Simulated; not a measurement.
# Ag2InLa, PBE: a self-consistent calculation at fixed positions

Program: an electronic-structure code (development build), plane waves with its own PAW datasets. The cell matches entry 1509645 of the Crystallography Open Database, at 1.018 times its volume per atom.

## Input

Lengths are in Å, energies in eV and positions fractional. Keys for the starting density, mixing and convergence are left out.

```yaml
crystal:
  lattice:
    - [0.0, 3.599277, 3.599277]
    - [3.599277, 0.0, 3.599277]
    - [3.599277, 3.599277, 0.0]
  atoms:
    - { symbol: Ag, position: [0.25, 0.25, 0.25] }
    - { symbol: Ag, position: [0.75, 0.75, 0.75] }
    - { symbol: In, position: [0.0, 0.0, 0.0] }
    - { symbol: La, position: [0.5, 0.5, 0.5] }
kpoints:
  mp_grid: { grid: [4, 4, 4], shift: [0.0, 0.0, 0.0] }
magnetization:
  spin_polarized: false
scf:
  occupations: { method: fermi_dirac }
  lower_state_search: "off"
hamiltonian:
  pseudopotentials: { kind: paw }
  xc: pbe
basis:
  ecutwfc: 420
```

## Result

- Free energy: -27030.4629 eV per cell, -6757.6157 eV per atom (its zero depends on the PAW datasets)
- Energy extrapolated to zero smearing: -27030.4264 eV per cell
- Valence electrons: 62
- k-points at the start of the run: 8
- Spin: not polarised

Electrons near each atom are the smooth valence density's integral over a sphere (radii in Å: Ag 1.40, In 1.40, La 1.40). The spheres may overlap, only waves up to 11 Å⁻¹ are summed, and the values aren't ionic charges.

| Atom | Electrons |
|---|---|
| Ag 1 | 18.08 |
| Ag 2 | 18.08 |
| In 3 | 11.42 |
| La 4 | 8.25 |

Long-wave Fourier components of the smooth valence density, as its integral over the cell times exp(-iG·r), in electrons:

| h k l | d, Å | Re | Im |
|---|---|---|---|
| 0 1 0 | 4.156 | 3.36 | 0.00 |
| 1 0 0 | 4.156 | 3.36 | 0.00 |
| 0 0 1 | 4.156 | 3.36 | 0.00 |
| 1 1 1 | 4.156 | 3.36 | 0.00 |
| 1 1 0 | 3.599 | -14.4 | 0.00 |
| 0 1 1 | 3.599 | -14.4 | 0.00 |
| 1 0 1 | 3.599 | -14.4 | 0.00 |
| 1 -1 0 | 2.545 | 31.2 | 0.00 |
| 1 2 1 | 2.545 | 31.2 | 0.00 |
| 2 1 1 | 2.545 | 31.2 | 0.00 |
| 0 1 -1 | 2.545 | 31.2 | 0.00 |
| 1 0 -1 | 2.545 | 31.2 | 0.00 |
| 1 1 2 | 2.545 | 31.2 | 0.00 |
| 0 2 1 | 2.170 | 3.39 | 0.00 |

This state isn't known to be the ground state.
